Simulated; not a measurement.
# Cu5Ce, r2SCAN: a self-consistent calculation at fixed positions

Program: an electronic-structure code (development build), plane waves with its own PAW datasets. The cell is a known structure type with other elements put in, at an estimated volume. It was generated, and needn't be a real material.

## Input

Lengths are in Å, energies in eV and positions fractional. Keys for the starting density, mixing and convergence are left out.

```yaml
crystal:
  lattice:
    - [5.20559002, 0.0, 0.0]
    - [-2.60279501, 4.50817407, 0.0]
    - [0.0, 0.0, 4.01526095]
  atoms:
    - { symbol: Cu, position: [0.3333, 0.6667, 0.0] }
    - { symbol: Cu, position: [0.6666, 0.3333, 0.0] }
    - { symbol: Ce, position: [0.0, 0.0, 0.0] }
    - { symbol: Cu, position: [0.5, 0.0, 0.5] }
    - { symbol: Cu, position: [0.5, 0.5, 0.5] }
    - { symbol: Cu, position: [0.0, 0.5, 0.5] }
kpoints:
  mp_grid: { grid: [4, 4, 5], shift: [0.0, 0.0, 0.0] }
magnetization:
  spin_polarized: false
scf:
  occupations: { method: fermi_dirac }
  lower_state_search: standard
hamiltonian:
  pseudopotentials: { kind: paw }
  xc: r2scan
basis:
  ecutwfc: 500
```

## Result

- Free energy: -39746.4022 eV per cell, -6624.4004 eV per atom (its zero depends on the PAW datasets)
- Energy extrapolated to zero smearing: -39746.2613 eV per cell
- Valence electrons: 107
- k-points at the start of the run: 21
- Spin: not polarised

Electrons near each atom are the smooth valence density's integral over a sphere (radii in Å: Cu 1.40, Ce 1.40). The spheres may overlap, only waves up to 11 Å⁻¹ are summed, and the values aren't ionic charges.

| Atom | Electrons |
|---|---|
| Cu 1 | 18.70 |
| Cu 2 | 18.70 |
| Ce 3 | 9.31 |
| Cu 4 | 18.68 |
| Cu 5 | 18.68 |
| Cu 6 | 18.68 |

Long-wave Fourier components of the smooth valence density, as its integral over the cell times exp(-iG·r), in electrons:

| h k l | d, Å | Re | Im |
|---|---|---|---|
| 0 1 0 | 4.508 | -26.0 | 0.00 |
| 1 0 0 | 4.508 | -26.0 | -0.01 |
| 1 -1 0 | 4.508 | -26.0 | -0.01 |
| 0 0 1 | 4.015 | -9.47 | 0.00 |
| 0 1 1 | 2.998 | 4.53 | 0.00 |
| 0 1 -1 | 2.998 | 4.53 | 0.00 |
| 1 0 1 | 2.998 | 4.52 | 0.00 |
| 1 0 -1 | 2.998 | 4.52 | 0.00 |
| 1 -1 1 | 2.998 | 4.52 | 0.00 |
| 1 -1 -1 | 2.998 | 4.52 | 0.00 |
| 1 1 0 | 2.603 | 16.9 | 0.01 |
| 1 -2 0 | 2.603 | 16.9 | 0.01 |
| 2 -1 0 | 2.603 | 16.9 | 0.02 |
| 0 2 0 | 2.254 | 27.1 | 0.00 |

This state isn't known to be the ground state.
